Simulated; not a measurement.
# Mn2, PBE with spin-orbit coupling: a self-consistent calculation at fixed positions

Program: an electronic-structure code (development build), plane waves with its own PAW datasets. The cell is a known structure type with other elements put in, at an estimated volume. It was generated, and needn't be a real material.

## Input

Lengths are in Å, energies in eV and positions fractional. Keys for the starting density, mixing and convergence are left out.

```yaml
crystal:
  lattice:
    - [2.90605083, 0.0, 0.0]
    - [0.0, 2.90605083, 0.0]
    - [0.0, 0.0, 2.90605083]
  atoms:
    - { symbol: Mn, position: [0.0, 0.0, 0.0], spin: 4.07, spin_axis: [0.0, 0.0, 1.0] }
    - { symbol: Mn, position: [0.5, 0.5, 0.5], spin: 4.07, spin_axis: [1.0, 0.0, 0.0] }
kpoints:
  mp_grid: { grid: [6, 6, 6], shift: [0.5, 0.5, 0.5] }
magnetization:
  noncollinear: true
  spin_orbit: true
scf:
  occupations: { method: fermi_dirac, width: 0.0828 }
hamiltonian:
  pseudopotentials: { kind: paw_fr }
  xc: pbe
basis:
  ecutwfc: 420
```

## Result

The moments were held by a constraint that the input above leaves out: spin_locking {"lock_directions": true}.

- Free energy: -7797.6406 eV per cell, -3898.8203 eV per atom (its zero depends on the PAW datasets)
- Energy extrapolated to zero smearing: -7797.5908 eV per cell
- Valence electrons: 30
- k-points at the start of the run: 36
- Spin: spinor wavefunctions
- Total spin moment of the cell: about (1.9, 0.0, 1.9) μB

Electrons near each atom are the smooth valence density's integral over a sphere (radii in Å: Mn 1.40). The spheres may overlap, only waves up to 11 Å⁻¹ are summed, and the values aren't ionic charges. The spin moments are the program's own, under a smooth weight round each atom that overlaps its neighbours', so an atom can show some of a neighbour's spin and they needn't add up to the total.

| Atom | Electrons | Spin moment (x, y, z), μB |
|---|---|---|
| Mn 1 | 14.78 | 0.04, 0.00, 1.76 |
| Mn 2 | 14.78 | 1.76, 0.00, 0.04 |

Long-wave Fourier components of the smooth valence density, as its integral over the cell times exp(-iG·r), in electrons:

| h k l | d, Å | Re | Im |
|---|---|---|---|
| 0 1 1 | 2.055 | 15.3 | 0.00 |
| 0 1 -1 | 2.055 | 15.3 | 0.00 |
| 1 0 1 | 2.055 | 15.3 | 0.00 |
| 1 0 -1 | 2.055 | 15.3 | 0.00 |
| 1 1 0 | 2.055 | 15.3 | 0.00 |
| 1 -1 0 | 2.055 | 15.3 | 0.00 |
| 0 0 2 | 1.453 | 9.86 | 0.00 |
| 0 2 0 | 1.453 | 9.86 | 0.00 |
| 2 0 0 | 1.453 | 9.86 | 0.00 |
| 1 2 1 | 1.186 | 6.62 | 0.00 |
| 1 2 -1 | 1.186 | 6.62 | 0.00 |
| 1 -2 1 | 1.186 | 6.62 | 0.00 |
| 1 -2 -1 | 1.186 | 6.62 | 0.00 |
| 2 1 1 | 1.186 | 6.62 | 0.00 |
